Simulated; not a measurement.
# La4Pd4Pb2, r2SCAN with spin-orbit coupling: a self-consistent calculation at fixed positions

Program: an electronic-structure code (development build), plane waves with its own PAW datasets. The cell is a known structure type with other elements put in, at an estimated volume. It was generated, and needn't be a real material.

## Input

Lengths are in Å, energies in eV and positions fractional. Keys for the starting density, mixing and convergence are left out.

```yaml
crystal:
  lattice:
    - [7.954523, 0.0, 0.0]
    - [0.0, 7.954523, 0.0]
    - [0.0, 0.0, 3.887875]
  atoms:
    - { symbol: La, position: [0.1773, 0.6773, 0.5] }
    - { symbol: La, position: [0.3227, 0.1773, 0.5] }
    - { symbol: La, position: [0.8227, 0.3227, 0.5] }
    - { symbol: La, position: [0.6773, 0.8227, 0.5] }
    - { symbol: Pd, position: [0.376, 0.876, 0.0] }
    - { symbol: Pd, position: [0.124, 0.376, 0.0] }
    - { symbol: Pd, position: [0.624, 0.124, 0.0] }
    - { symbol: Pd, position: [0.876, 0.624, 0.0] }
    - { symbol: Pb, position: [0.0, 0.0, 0.0] }
    - { symbol: Pb, position: [0.5, 0.5, 0.0] }
kpoints:
  mp_grid: { grid: [3, 3, 5], shift: [0.5, 0.5, 0.0] }
magnetization:
  noncollinear: true
  spin_orbit: true
scf:
  occupations: { method: methfessel_paxton, width: 0.1792 }
hamiltonian:
  pseudopotentials: { kind: paw_fr }
  xc: r2scan
basis:
  ecutwfc: 500
```

## Result

- Free energy: -76700.5734 eV per cell, -7670.0573 eV per atom (its zero depends on the PAW datasets)
- Energy extrapolated to zero smearing: -76700.5706 eV per cell
- Valence electrons: 144
- k-points at the start of the run: 9
- Spin: spinor wavefunctions, with every site's spin moment under 0.01 μB

Electrons near each atom are the smooth valence density's integral over a sphere (radii in Å: La 1.40, Pd 1.40, Pb 1.40). The spheres may overlap, only waves up to 11 Å⁻¹ are summed, and the values aren't ionic charges.

| Atom | Electrons |
|---|---|
| La 1 | 8.23 |
| La 2 | 8.23 |
| La 3 | 8.23 |
| La 4 | 8.23 |
| Pd 5 | 17.40 |
| Pd 6 | 17.40 |
| Pd 7 | 17.40 |
| Pd 8 | 17.40 |
| Pb 9 | 12.16 |
| Pb 10 | 12.16 |

Long-wave Fourier components of the smooth valence density, as its integral over the cell times exp(-iG·r), in electrons:

| h k l | d, Å | Re | Im |
|---|---|---|---|
| 1 1 0 | 5.625 | -15.2 | 0.00 |
| 1 -1 0 | 5.625 | -15.2 | 0.00 |
| 0 2 0 | 3.977 | 5.61 | 0.00 |
| 2 0 0 | 3.977 | 5.61 | 0.00 |
| 0 0 1 | 3.888 | 51.5 | 0.00 |
| 1 2 0 | 3.557 | 22.4 | 0.00 |
| 1 -2 0 | 3.557 | -22.4 | 0.00 |
| 2 1 0 | 3.557 | -22.4 | 0.00 |
| 2 -1 0 | 3.557 | 22.4 | 0.00 |
| 1 1 1 | 3.198 | -5.43 | 0.00 |
| 1 1 -1 | 3.198 | -5.43 | 0.00 |
| 1 -1 1 | 3.198 | -5.43 | 0.00 |
| 1 -1 -1 | 3.198 | -5.43 | 0.00 |
| 2 2 0 | 2.812 | 19.4 | 0.00 |

This state isn't known to be the ground state.
